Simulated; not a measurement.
# NiSi3P4, r2SCAN: a self-consistent calculation at fixed positions

Program: an electronic-structure code (development build), plane waves with its own PAW datasets. The cell matches entry 1535789 of the Crystallography Open Database, at 1.000 times its volume per atom.

## Input

Lengths are in Å, energies in eV and positions fractional. Keys for the starting density, mixing and convergence are left out.

```yaml
crystal:
  lattice:
    - [0.0, 5.159559, 0.0]
    - [5.159559, 0.0, 0.0]
    - [2.579779, 2.579779, -5.174758]
  atoms:
    - { symbol: Ni, position: [0.0, 0.0, 0.0] }
    - { symbol: Si, position: [0.5, 0.5, 0.0] }
    - { symbol: P, position: [0.6386, 0.1242, 0.2372] }
    - { symbol: P, position: [0.8758, 0.8758, 0.7628] }
    - { symbol: P, position: [0.1242, 0.6386, 0.2372] }
    - { symbol: P, position: [0.3614, 0.3614, 0.7628] }
    - { symbol: Si, position: [0.25, 0.75, 0.5] }
    - { symbol: Si, position: [0.75, 0.25, 0.5] }
kpoints:
  mp_grid: { grid: [4, 4, 4], shift: [0.0, 0.0, 0.0] }
magnetization:
  spin_polarized: false
scf:
  occupations: { method: fermi_dirac }
  lower_state_search: "off"
hamiltonian:
  pseudopotentials: { kind: paw }
  xc: r2scan
basis:
  ecutwfc: 500
```

## Result

- Free energy: -10801.5155 eV per cell, -1350.1894 eV per atom (its zero depends on the PAW datasets)
- Energy extrapolated to zero smearing: -10801.5106 eV per cell
- Valence electrons: 50
- k-points at the start of the run: 13
- Spin: not polarised

Electrons near each atom are the smooth valence density's integral over a sphere (radii in Å: Ni 1.38, Si 1.40, P 1.39). The spheres may overlap, only waves up to 11 Å⁻¹ are summed, and the values aren't ionic charges.

| Atom | Electrons |
|---|---|
| Ni 1 | 18.39 |
| Si 2 | 3.78 |
| P 3 | 5.01 |
| P 4 | 5.01 |
| P 5 | 5.01 |
| P 6 | 5.01 |
| Si 7 | 3.64 |
| Si 8 | 3.64 |

Long-wave Fourier components of the smooth valence density, as its integral over the cell times exp(-iG·r), in electrons:

| h k l | d, Å | Re | Im |
|---|---|---|---|
| 0 0 1 | 5.175 | 14.9 | 0.00 |
| 0 1 0 | 4.618 | 14.1 | 0.00 |
| 0 1 1 | 4.618 | 14.1 | 0.00 |
| 1 0 0 | 4.618 | 14.1 | 0.00 |
| 1 0 1 | 4.618 | 14.1 | 0.00 |
| 1 1 1 | 3.648 | 13.4 | 0.00 |
| 1 -1 0 | 3.648 | 13.4 | 0.00 |
| 1 1 0 | 2.982 | 16.7 | 7.08 |
| 1 1 2 | 2.982 | 16.7 | -7.08 |
| 1 -1 1 | 2.982 | 16.7 | 7.08 |
| 1 -1 -1 | 2.982 | 16.7 | -7.08 |
| 0 1 2 | 2.868 | 12.3 | 0.00 |
| 0 1 -1 | 2.868 | 12.3 | 0.00 |
| 1 0 2 | 2.868 | 12.3 | 0.00 |

This state isn't known to be the ground state.
